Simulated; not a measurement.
# Cr2Cl2O2, PBE: a self-consistent calculation at fixed positions

Program: an electronic-structure code (development build), plane waves with its own PAW datasets. The cell is a known structure type with other elements put in, at an estimated volume. It was generated, and needn't be a real material.

## Input

Lengths are in Å, energies in eV and positions fractional. Keys for the starting density, mixing and convergence are left out.

```yaml
crystal:
  lattice:
    - [3.817163, 0.0, 0.0]
    - [0.0, 7.787013, 0.0]
    - [0.0, 0.0, 3.359104]
  atoms:
    - { symbol: Cr, position: [0.0, 0.097, 0.5] }
    - { symbol: Cr, position: [0.5, 0.903, 0.0] }
    - { symbol: Cl, position: [0.0, 0.305, 0.0] }
    - { symbol: Cl, position: [0.5, 0.695, 0.5] }
    - { symbol: O, position: [0.0, 0.917, 0.0] }
    - { symbol: O, position: [0.5, 0.083, 0.5] }
kpoints:
  mp_grid: { grid: [5, 3, 5], shift: [0.5, 0.0, 0.5] }
magnetization:
  spin_polarized: false
scf:
  occupations: { method: fermi_dirac }
  lower_state_search: "off"
hamiltonian:
  pseudopotentials: { kind: paw }
  xc: pbe
basis:
  ecutwfc: 420
```

## Result

- Free energy: -10051.2332 eV per cell, -1675.2055 eV per atom (its zero depends on the PAW datasets)
- Energy extrapolated to zero smearing: -10051.0682 eV per cell
- Valence electrons: 54
- k-points at the start of the run: 18
- Spin: not polarised

Electrons near each atom are the smooth valence density's integral over a sphere (radii in Å: Cr 1.40, Cl 1.28, O 0.95). The spheres may overlap, only waves up to 11 Å⁻¹ are summed, and the values aren't ionic charges.

| Atom | Electrons |
|---|---|
| Cr 1 | 13.84 |
| Cr 2 | 13.84 |
| Cl 3 | 6.24 |
| Cl 4 | 6.24 |
| O 5 | 5.69 |
| O 6 | 5.69 |

Long-wave Fourier components of the smooth valence density, as its integral over the cell times exp(-iG·r), in electrons:

| h k l | d, Å | Re | Im |
|---|---|---|---|
| 0 1 0 | 7.787 | 26.9 | 0.00 |
| 0 2 0 | 3.893 | 5.16 | 0.00 |
| 1 1 0 | 3.428 | 0.00 | -14.4 |
| 1 -1 0 | 3.428 | 0.00 | 14.4 |
| 0 1 1 | 3.084 | 0.00 | 8.44 |
| 0 1 -1 | 3.084 | 0.00 | 8.44 |
| 1 2 0 | 2.726 | 0.00 | -5.53 |
| 1 -2 0 | 2.726 | 0.00 | 5.53 |
| 0 3 0 | 2.596 | 0.41 | 0.00 |
| 0 2 1 | 2.543 | 0.00 | 25.6 |
| 0 2 -1 | 2.543 | 0.00 | 25.6 |
| 1 0 1 | 2.522 | -3.47 | 0.00 |
| 1 0 -1 | 2.522 | -3.47 | 0.00 |
| 1 1 1 | 2.399 | -8.03 | 0.00 |

This state isn't known to be the ground state.
